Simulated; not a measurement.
# PbGeS4Yb2, r2SCAN: a self-consistent calculation at fixed positions

Program: an electronic-structure code (development build), plane waves with its own PAW datasets. The cell is a known structure type with other elements put in, at an estimated volume. It was generated, and needn't be a real material.

## Input

Lengths are in Å, energies in eV and positions fractional. Keys for the starting density, mixing and convergence are left out.

```yaml
crystal:
  lattice:
    - [-3.408828, 3.408828, 4.055796]
    - [3.408828, -3.408828, 4.055796]
    - [3.408828, 3.408828, -4.055796]
  atoms:
    - { symbol: Pb, position: [0.0, 0.0, 0.0] }
    - { symbol: Ge, position: [0.5, 0.5, 0.0] }
    - { symbol: S, position: [0.4654, 0.4654, 0.606] }
    - { symbol: S, position: [0.5346, 0.1406, 0.0] }
    - { symbol: S, position: [0.8594, 0.8594, 0.394] }
    - { symbol: S, position: [0.1406, 0.5346, 0.0] }
    - { symbol: Yb, position: [0.75, 0.25, 0.5] }
    - { symbol: Yb, position: [0.25, 0.75, 0.5] }
kpoints:
  mp_grid: { grid: [4, 4, 4], shift: [0.5, 0.5, 0.5] }
magnetization:
  spin_polarized: false
scf:
  occupations: { method: fermi_dirac }
  lower_state_search: standard
hamiltonian:
  pseudopotentials: { kind: paw }
  xc: r2scan
basis:
  ecutwfc: 500
```

## Result

- Free energy: -47466.3522 eV per cell, -5933.2940 eV per atom (its zero depends on the PAW datasets)
- Energy extrapolated to zero smearing: -47466.2651 eV per cell
- Valence electrons: 100
- k-points at the start of the run: 11
- Spin: not polarised

Electrons near each atom are the smooth valence density's integral over a sphere (radii in Å: Pb 1.40, Ge 1.40, S 1.32, Yb 1.40). The spheres may overlap, only waves up to 11 Å⁻¹ are summed, and the values aren't ionic charges.

| Atom | Electrons |
|---|---|
| Pb 1 | 11.84 |
| Ge 2 | 13.12 |
| S 3 | 5.48 |
| S 4 | 5.48 |
| S 5 | 5.48 |
| S 6 | 5.48 |
| Yb 7 | 22.21 |
| Yb 8 | 22.21 |

Long-wave Fourier components of the smooth valence density, as its integral over the cell times exp(-iG·r), in electrons:

| h k l | d, Å | Re | Im |
|---|---|---|---|
| 0 1 0 | 5.219 | -4.19 | 0.00 |
| 0 1 -1 | 5.219 | -4.19 | 0.00 |
| 1 0 0 | 5.219 | -4.19 | 0.00 |
| 1 0 -1 | 5.219 | -4.19 | 0.00 |
| 0 0 1 | 4.821 | -16.1 | 0.00 |
| 1 -1 0 | 4.821 | -16.1 | 0.00 |
| 1 1 -1 | 4.056 | -24.7 | 0.00 |
| 1 -1 1 | 3.409 | 43.6 | 0.00 |
| 1 -1 -1 | 3.409 | 43.6 | 0.00 |
| 0 2 -1 | 3.103 | 50.7 | -9.06 |
| 1 1 0 | 3.103 | 50.7 | 9.06 |
| 1 1 -2 | 3.103 | 50.7 | 9.06 |
| 2 0 -1 | 3.103 | 50.7 | -9.06 |
| 0 1 1 | 2.854 | -0.94 | -4.88 |

This state isn't known to be the ground state.
